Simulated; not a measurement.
# Mg2Si6P6, a composed functional: a self-consistent calculation at fixed positions

Program: an electronic-structure code (development build), plane waves with its own PAW datasets. The cell is a known structure type with other elements put in, then strained and with its atoms displaced. It was generated, and needn't be a real material.

## Input

Lengths are in Å, energies in eV and positions fractional. Keys for the starting density, mixing and convergence are left out.

```yaml
crystal:
  lattice:
    - [3.354153, -0.07845, -0.125772]
    - [-0.181804, 8.429633, 0.120693]
    - [-0.35822, 0.148332, 9.798555]
  atoms:
    - { symbol: Mg, position: [0.011581, 0.368093, 0.020848] }
    - { symbol: Mg, position: [0.985691, 0.626235, 0.509726] }
    - { symbol: Si, position: [0.486484, 0.190308, 0.422547] }
    - { symbol: Si, position: [0.522234, 0.82117, 0.915298] }
    - { symbol: Si, position: [0.992596, 0.703866, 0.223462] }
    - { symbol: Si, position: [0.966204, 0.286579, 0.713988] }
    - { symbol: Si, position: [0.003753, 0.996843, 0.141813] }
    - { symbol: Si, position: [0.02516, 0.019582, 0.649709] }
    - { symbol: P, position: [0.033007, 0.232646, 0.27167] }
    - { symbol: P, position: [0.034663, 0.758412, 0.775952] }
    - { symbol: P, position: [0.472488, 0.074475, 0.001558] }
    - { symbol: P, position: [0.524847, 0.934427, 0.51416] }
    - { symbol: P, position: [0.523596, 0.635409, 0.079528] }
    - { symbol: P, position: [0.495702, 0.372498, 0.5692] }
kpoints:
  mp_grid: { grid: [5, 2, 2], shift: [0.5, 0.5, 0.5] }
magnetization:
  spin_polarized: false
scf:
  occupations: { method: fermi_dirac }
  lower_state_search: "off"
hamiltonian:
  pseudopotentials: { kind: paw }
  xc:
    exchange: { pbe: { weight: 1.0, kappa: 1.108, mu: 0.2643 } }
    correlation: pbe
basis:
  ecutwfc: 420
```

## Result

- Free energy: -12329.0850 eV per cell, -880.6489 eV per atom (its zero depends on the PAW datasets)
- Energy extrapolated to zero smearing: -12329.0018 eV per cell
- Valence electrons: 74
- k-points at the start of the run: 10
- Spin: not polarised

Electrons near each atom are the smooth valence density's integral over a sphere (radii in Å: Mg 1.40, Si 1.40, P 1.39). The spheres may overlap, only waves up to 11 Å⁻¹ are summed, and the values aren't ionic charges.

| Atom | Electrons |
|---|---|
| Mg 1 | 8.76 |
| Mg 2 | 8.78 |
| Si 3 | 3.91 |
| Si 4 | 3.82 |
| Si 5 | 3.43 |
| Si 6 | 3.44 |
| Si 7 | 3.55 |
| Si 8 | 3.59 |
| P 9 | 4.81 |
| P 10 | 4.73 |
| P 11 | 4.76 |
| P 12 | 4.76 |
| P 13 | 4.90 |
| P 14 | 4.94 |

Long-wave Fourier components of the smooth valence density, as its integral over the cell times exp(-iG·r), in electrons:

| h k l | d, Å | Re | Im |
|---|---|---|---|
| 0 0 1 | 9.776 | -0.20 | -0.38 |
| 0 1 0 | 8.421 | -2.47 | -0.78 |
| 0 1 1 | 6.467 | -2.61 | -2.69 |
| 0 1 -1 | 6.297 | 3.88 | -4.69 |
| 0 0 2 | 4.888 | 17.4 | -9.72 |
| 0 1 2 | 4.278 | -8.52 | 2.24 |
| 0 2 0 | 4.210 | -5.80 | -0.98 |
| 0 1 -2 | 4.179 | -6.44 | -3.23 |
| 0 2 1 | 3.905 | -5.52 | 9.10 |
| 0 2 -1 | 3.830 | 3.93 | 8.52 |
| 1 0 0 | 3.345 | 13.2 | -0.43 |
| 0 0 3 | 3.259 | -0.86 | -1.02 |
| 1 0 -1 | 3.238 | 0.26 | -0.65 |
| 0 2 2 | 3.233 | 7.00 | -3.94 |

This state isn't known to be the ground state.
